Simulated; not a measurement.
# P4W2, r2SCAN: a self-consistent calculation at fixed positions

Program: an electronic-structure code (development build), plane waves with its own PAW datasets. The cell matches entry 1537273 of the Crystallography Open Database, at 0.983 times its volume per atom.

## Input

Lengths are in Å, energies in eV and positions fractional. Keys for the starting density, mixing and convergence are left out.

```yaml
crystal:
  lattice:
    - [3.14688, 0.0, 0.0]
    - [1.57344, -5.548179, 0.0]
    - [0.0, 0.0, -4.944884]
  atoms:
    - { symbol: P, position: [0.4299, 0.1402, 0.8833] }
    - { symbol: P, position: [0.5701, 0.8598, 0.3833] }
    - { symbol: P, position: [0.298, 0.404, 0.1997] }
    - { symbol: P, position: [0.702, 0.596, 0.6997] }
    - { symbol: W, position: [0.09314, 0.81372, 0.0] }
    - { symbol: W, position: [0.90686, 0.18628, 0.5] }
kpoints:
  mp_grid: { grid: [6, 3, 4], shift: [0.5, 0.5, 0.0] }
magnetization:
  spin_polarized: false
scf:
  occupations: { method: fermi_dirac, width: 0.0474 }
  lower_state_search: "off"
hamiltonian:
  pseudopotentials: { kind: paw }
  xc: r2scan
basis:
  ecutwfc: 500
```

## Result

- Free energy: -23833.6784 eV per cell, -3972.2797 eV per atom (its zero depends on the PAW datasets)
- Energy extrapolated to zero smearing: -23833.6756 eV per cell
- Valence electrons: 48
- k-points at the start of the run: 27
- Spin: not polarised

Electrons near each atom are the smooth valence density's integral over a sphere (radii in Å: P 1.39, W 1.40). The spheres may overlap, only waves up to 11 Å⁻¹ are summed, and the values aren't ionic charges.

| Atom | Electrons |
|---|---|
| P 1 | 5.23 |
| P 2 | 5.23 |
| P 3 | 5.03 |
| P 4 | 5.03 |
| W 5 | 12.82 |
| W 6 | 12.82 |

Long-wave Fourier components of the smooth valence density, as its integral over the cell times exp(-iG·r), in electrons:

| h k l | d, Å | Re | Im |
|---|---|---|---|
| 0 1 0 | 5.548 | 7.50 | 0.00 |
| 0 1 1 | 3.692 | -0.15 | 12.8 |
| 0 1 -1 | 3.692 | 0.15 | 12.8 |
| 1 0 0 | 3.027 | 8.20 | 0.00 |
| 1 1 0 | 3.027 | 8.20 | 0.00 |
| 0 2 0 | 2.774 | -8.86 | 0.00 |
| 1 0 1 | 2.582 | -1.47 | -8.27 |
| 1 0 -1 | 2.582 | 1.47 | -8.27 |
| 1 1 1 | 2.582 | 1.47 | 8.27 |
| 1 1 -1 | 2.582 | -1.47 | 8.27 |
| 0 0 2 | 2.472 | 9.85 | 0.80 |
| 0 2 1 | 2.419 | 3.02 | 6.93 |
| 0 2 -1 | 2.419 | -3.02 | 6.93 |
| 1 2 0 | 2.397 | -1.01 | 0.00 |

This state isn't known to be the ground state.
